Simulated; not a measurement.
# Br3HoRb, PBE: a self-consistent calculation at fixed positions

Program: an electronic-structure code (development build), plane waves with its own PAW datasets. The cell is a known structure type with other elements put in, then strained and with its atoms displaced. It was generated, and needn't be a real material.

## Input

Lengths are in Å, energies in eV and positions fractional. Keys for the starting density, mixing and convergence are left out.

```yaml
crystal:
  lattice:
    - [5.669237, 0.075592, -0.008576]
    - [0.075592, 5.543055, 0.131106]
    - [-0.008576, 0.131106, 5.499321]
  atoms:
    - { symbol: Br, position: [0.004356, 0.491982, 0.512668] }
    - { symbol: Br, position: [0.517373, 0.990138, 0.517215] }
    - { symbol: Br, position: [0.457867, 0.523774, 0.008874] }
    - { symbol: Ho, position: [0.493546, 0.502248, 0.463183] }
    - { symbol: Rb, position: [0.983255, 0.990618, 0.986492] }
kpoints:
  mp_grid: { grid: [3, 3, 4], shift: [0.5, 0.0, 0.5] }
magnetization:
  spin_polarized: false
scf:
  occupations: { method: fermi_dirac }
  lower_state_search: "off"
hamiltonian:
  pseudopotentials: { kind: paw }
  xc: pbe
basis:
  ecutwfc: 420
```

## Result

- Free energy: -22942.7581 eV per cell, -4588.5516 eV per atom (its zero depends on the PAW datasets)
- Energy extrapolated to zero smearing: -22942.4009 eV per cell
- Valence electrons: 51
- k-points at the start of the run: 18
- Spin: not polarised

Electrons near each atom are the smooth valence density's integral over a sphere (radii in Å: Br 1.40, Ho 1.40, Rb 1.40). The spheres may overlap, only waves up to 11 Å⁻¹ are summed, and the values aren't ionic charges.

| Atom | Electrons |
|---|---|
| Br 1 | 6.15 |
| Br 2 | 6.17 |
| Br 3 | 6.22 |
| Ho 4 | 19.14 |
| Rb 5 | 7.42 |

Long-wave Fourier components of the smooth valence density, as its integral over the cell times exp(-iG·r), in electrons:

| h k l | d, Å | Re | Im |
|---|---|---|---|
| 1 0 0 | 5.668 | -16.6 | -1.02 |
| 0 1 0 | 5.537 | -16.6 | 1.55 |
| 0 0 1 | 5.495 | -16.1 | -2.83 |
| 1 1 0 | 4.015 | 17.1 | 1.95 |
| 0 1 1 | 3.996 | 16.8 | 5.24 |
| 1 0 -1 | 3.953 | 17.1 | -4.53 |
| 1 0 1 | 3.937 | 16.4 | 4.00 |
| 1 -1 0 | 3.908 | 16.7 | 3.89 |
| 0 1 -1 | 3.811 | 16.4 | -3.76 |
| 1 1 1 | 3.292 | 0.61 | -3.09 |
| 1 -1 -1 | 3.241 | -0.04 | 3.66 |
| 1 1 -1 | 3.194 | 0.13 | 4.36 |
| 1 -1 1 | 3.131 | -0.16 | -3.69 |
| 2 0 0 | 2.834 | 24.3 | 2.48 |

This state isn't known to be the ground state.
